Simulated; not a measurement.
# Ag2Se4Al, a composed functional: a self-consistent calculation at fixed positions

Program: an electronic-structure code (development build), plane waves with its own PAW datasets. The cell is a crystal's, with a point defect. It was generated, and needn't be a real material.

## Input

Lengths are in Å, energies in eV and positions fractional. Keys for the starting density, mixing and convergence are left out.

```yaml
crystal:
  lattice:
    - [0.013668, 5.862925, -0.033221]
    - [5.954169, 0.013668, -0.057334]
    - [3.03566, 2.968277, -5.459259]
  atoms:
    - { symbol: Ag, position: [0.992735, 0.99961, 0.996063] }
    - { symbol: Ag, position: [0.709833, 0.209366, 0.547675] }
    - { symbol: Se, position: [0.386081, 0.39163, 0.75473] }
    - { symbol: Se, position: [0.631114, 0.115748, 0.239563] }
    - { symbol: Se, position: [0.886775, 0.797834, 0.72675] }
    - { symbol: Se, position: [0.155398, 0.621274, 0.239221] }
    - { symbol: Al, position: [0.464929, 0.476718, 0.035511] }
kpoints:
  mp_grid: { grid: [4, 4, 4], shift: [0.0, 0.5, 0.0] }
magnetization:
  spin_polarized: false
scf:
  occupations: { method: fermi_dirac }
  lower_state_search: "off"
hamiltonian:
  pseudopotentials: { kind: paw }
  xc: { exchange: r2scan, correlation: pbe }
basis:
  ecutwfc: 500
```

## Result

- Free energy: -37658.7442 eV per cell, -5379.8206 eV per atom (its zero depends on the PAW datasets)
- Energy extrapolated to zero smearing: -37658.6378 eV per cell
- Valence electrons: 105
- k-points at the start of the run: 32
- Spin: not polarised

Electrons near each atom are the smooth valence density's integral over a sphere (radii in Å: Ag 1.40, Se 1.40, Al 1.40). The spheres may overlap, only waves up to 11 Å⁻¹ are summed, and the values aren't ionic charges.

| Atom | Electrons |
|---|---|
| Ag 1 | 18.04 |
| Ag 2 | 18.02 |
| Se 3 | 15.04 |
| Se 4 | 15.04 |
| Se 5 | 14.89 |
| Se 6 | 15.08 |
| Al 7 | 2.32 |

Long-wave Fourier components of the smooth valence density, as its integral over the cell times exp(-iG·r), in electrons:

| h k l | d, Å | Re | Im |
|---|---|---|---|
| 0 0 1 | 5.413 | 2.63 | 4.81 |
| 0 1 1 | 5.259 | 10.5 | 7.69 |
| 1 0 1 | 5.179 | 10.7 | -15.2 |
| 0 1 0 | 5.175 | 12.4 | -11.0 |
| 1 0 0 | 5.131 | 9.02 | 14.7 |
| 1 1 1 | 4.186 | 3.48 | -6.28 |
| 1 -1 0 | 4.168 | -0.64 | -1.56 |
| 1 1 2 | 3.346 | 33.8 | -43.2 |
| 1 -1 -1 | 3.311 | 15.1 | -38.5 |
| 1 -1 1 | 3.294 | 33.4 | 41.8 |
| 1 1 0 | 3.278 | 24.7 | 52.0 |
| 0 1 2 | 3.112 | 16.8 | -16.3 |
| 1 0 2 | 3.088 | 20.6 | 12.0 |
| 0 1 -1 | 3.060 | 8.02 | 14.2 |

This state isn't known to be the ground state.
